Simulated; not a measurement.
# Pr2Tl4, PBE: a self-consistent calculation at fixed positions

Program: an electronic-structure code (development build), plane waves with its own PAW datasets. The cell is a known structure type with other elements put in, then strained and with its atoms displaced. It was generated, and needn't be a real material.

## Input

Lengths are in Å, energies in eV and positions fractional. Keys for the starting density, mixing and convergence are left out.

```yaml
crystal:
  lattice:
    - [-0.006547, 4.821335, 0.022714]
    - [4.823077, -0.006547, 0.011369]
    - [2.388588, 2.368082, -8.320221]
  atoms:
    - { symbol: Pr, position: [0.99975, 0.987699, 0.026407] }
    - { symbol: Pr, position: [0.766489, 0.190235, 0.521543] }
    - { symbol: Tl, position: [0.410719, 0.37178, 0.183403] }
    - { symbol: Tl, position: [0.208446, 0.65385, 0.667401] }
    - { symbol: Tl, position: [0.358621, 0.77056, 0.345847] }
    - { symbol: Tl, position: [0.568055, 0.597749, 0.843968] }
kpoints:
  mp_grid: { grid: [4, 4, 2], shift: [0.0, 0.5, 0.0] }
magnetization:
  spin_polarized: false
scf:
  occupations: { method: fermi_dirac }
  lower_state_search: "off"
hamiltonian:
  pseudopotentials: { kind: paw }
  xc: pbe
basis:
  ecutwfc: 420
```

## Result

- Free energy: -59644.1348 eV per cell, -9940.6891 eV per atom (its zero depends on the PAW datasets)
- Energy extrapolated to zero smearing: -59643.5529 eV per cell
- Valence electrons: 78
- k-points at the start of the run: 16
- Spin: not polarised

Electrons near each atom are the smooth valence density's integral over a sphere (radii in Å: Pr 1.40, Tl 1.40). The spheres may overlap, only waves up to 11 Å⁻¹ are summed, and the values aren't ionic charges.

| Atom | Electrons |
|---|---|
| Pr 1 | 10.29 |
| Pr 2 | 10.31 |
| Tl 3 | 11.43 |
| Tl 4 | 11.47 |
| Tl 5 | 11.47 |
| Tl 6 | 11.43 |

Long-wave Fourier components of the smooth valence density, as its integral over the cell times exp(-iG·r), in electrons:

| h k l | d, Å | Re | Im |
|---|---|---|---|
| 0 0 1 | 8.337 | -1.24 | -0.80 |
| 1 0 0 | 4.643 | -11.2 | -9.45 |
| 0 1 0 | 4.639 | -7.12 | 8.85 |
| 0 1 1 | 4.627 | -8.66 | -7.80 |
| 1 0 1 | 4.620 | -5.69 | 6.63 |
| 0 0 2 | 4.168 | -2.42 | -2.42 |
| 1 0 -1 | 3.659 | 7.18 | -4.38 |
| 0 1 -1 | 3.651 | 7.57 | 5.26 |
| 0 1 2 | 3.634 | 5.22 | -9.88 |
| 1 0 2 | 3.625 | 10.1 | 3.71 |
| 1 -1 0 | 3.414 | 1.98 | 8.84 |
| 1 1 1 | 3.405 | 0.07 | -0.07 |
| 1 -1 -1 | 3.163 | 27.0 | -3.46 |
| 1 1 0 | 3.163 | 26.5 | 3.18 |

This state isn't known to be the ground state.
